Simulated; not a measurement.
# Rh4O8Al2, PBEsol: a self-consistent calculation at fixed positions

Program: an electronic-structure code (development build), plane waves with its own PAW datasets. The cell is a known structure type with other elements put in, at an estimated volume. It was generated, and needn't be a real material.

## Input

Lengths are in Å, energies in eV and positions fractional. Keys for the starting density, mixing and convergence are left out.

```yaml
crystal:
  lattice:
    - [0.0, 4.2484009, 4.2484009]
    - [4.2484009, 0.0, 4.2484009]
    - [4.2484009, 4.2484009, 0.0]
  atoms:
    - { symbol: Rh, position: [0.625, 0.625, 0.625] }
    - { symbol: Rh, position: [0.125, 0.625, 0.625] }
    - { symbol: Rh, position: [0.625, 0.625, 0.125] }
    - { symbol: Rh, position: [0.625, 0.125, 0.625] }
    - { symbol: O, position: [0.38, 0.38, 0.38] }
    - { symbol: O, position: [0.39, 0.87, 0.87] }
    - { symbol: O, position: [0.38, 0.38, 0.86] }
    - { symbol: O, position: [0.87, 0.39, 0.87] }
    - { symbol: O, position: [0.86, 0.38, 0.38] }
    - { symbol: O, position: [0.87, 0.87, 0.87] }
    - { symbol: O, position: [0.38, 0.86, 0.38] }
    - { symbol: O, position: [0.87, 0.87, 0.39] }
    - { symbol: Al, position: [0.0, 0.0, 0.0] }
    - { symbol: Al, position: [0.25, 0.25, 0.25] }
kpoints:
  mp_grid: { grid: [4, 4, 4], shift: [0.0, 0.0, 0.0] }
magnetization:
  spin_polarized: false
scf:
  occupations: { method: fermi_dirac }
  lower_state_search: "off"
hamiltonian:
  pseudopotentials: { kind: paw }
  xc: pbesol
basis:
  ecutwfc: 420
```

## Result

- Free energy: -30887.0233 eV per cell, -2206.2160 eV per atom (its zero depends on the PAW datasets)
- Energy extrapolated to zero smearing: -30886.9260 eV per cell
- Valence electrons: 122
- k-points at the start of the run: 8
- Spin: not polarised

Electrons near each atom are the smooth valence density's integral over a sphere (radii in Å: Rh 1.40, O 0.95, Al 1.40). The spheres may overlap, only waves up to 11 Å⁻¹ are summed, and the values aren't ionic charges.

| Atom | Electrons |
|---|---|
| Rh 1 | 16.57 |
| Rh 2 | 16.57 |
| Rh 3 | 16.57 |
| Rh 4 | 16.57 |
| O 5 | 5.69 |
| O 6 | 5.69 |
| O 7 | 5.69 |
| O 8 | 5.69 |
| O 9 | 5.69 |
| O 10 | 5.69 |
| O 11 | 5.69 |
| O 12 | 5.69 |
| Al 13 | 2.92 |
| Al 14 | 2.92 |

Long-wave Fourier components of the smooth valence density, as its integral over the cell times exp(-iG·r), in electrons:

| h k l | d, Å | Re | Im |
|---|---|---|---|
| 0 0 1 | 4.906 | -19.8 | 19.8 |
| 0 1 0 | 4.906 | -19.8 | 19.8 |
| 1 0 0 | 4.906 | -19.8 | 19.8 |
| 1 1 1 | 4.906 | -19.8 | -19.8 |
| 0 1 -1 | 3.004 | 0.92 | 0.00 |
| 1 0 -1 | 3.004 | 0.92 | 0.00 |
| 1 1 2 | 3.004 | 0.92 | 0.00 |
| 1 -1 0 | 3.004 | 0.92 | 0.00 |
| 1 2 1 | 3.004 | 0.92 | 0.00 |
| 2 1 1 | 3.004 | 0.92 | 0.00 |
| 0 1 2 | 2.562 | 12.9 | 12.9 |
| 0 2 1 | 2.562 | 12.9 | 12.9 |
| 1 0 2 | 2.562 | 12.9 | 12.9 |
| 1 1 -1 | 2.562 | 12.9 | -12.9 |

This state isn't known to be the ground state.
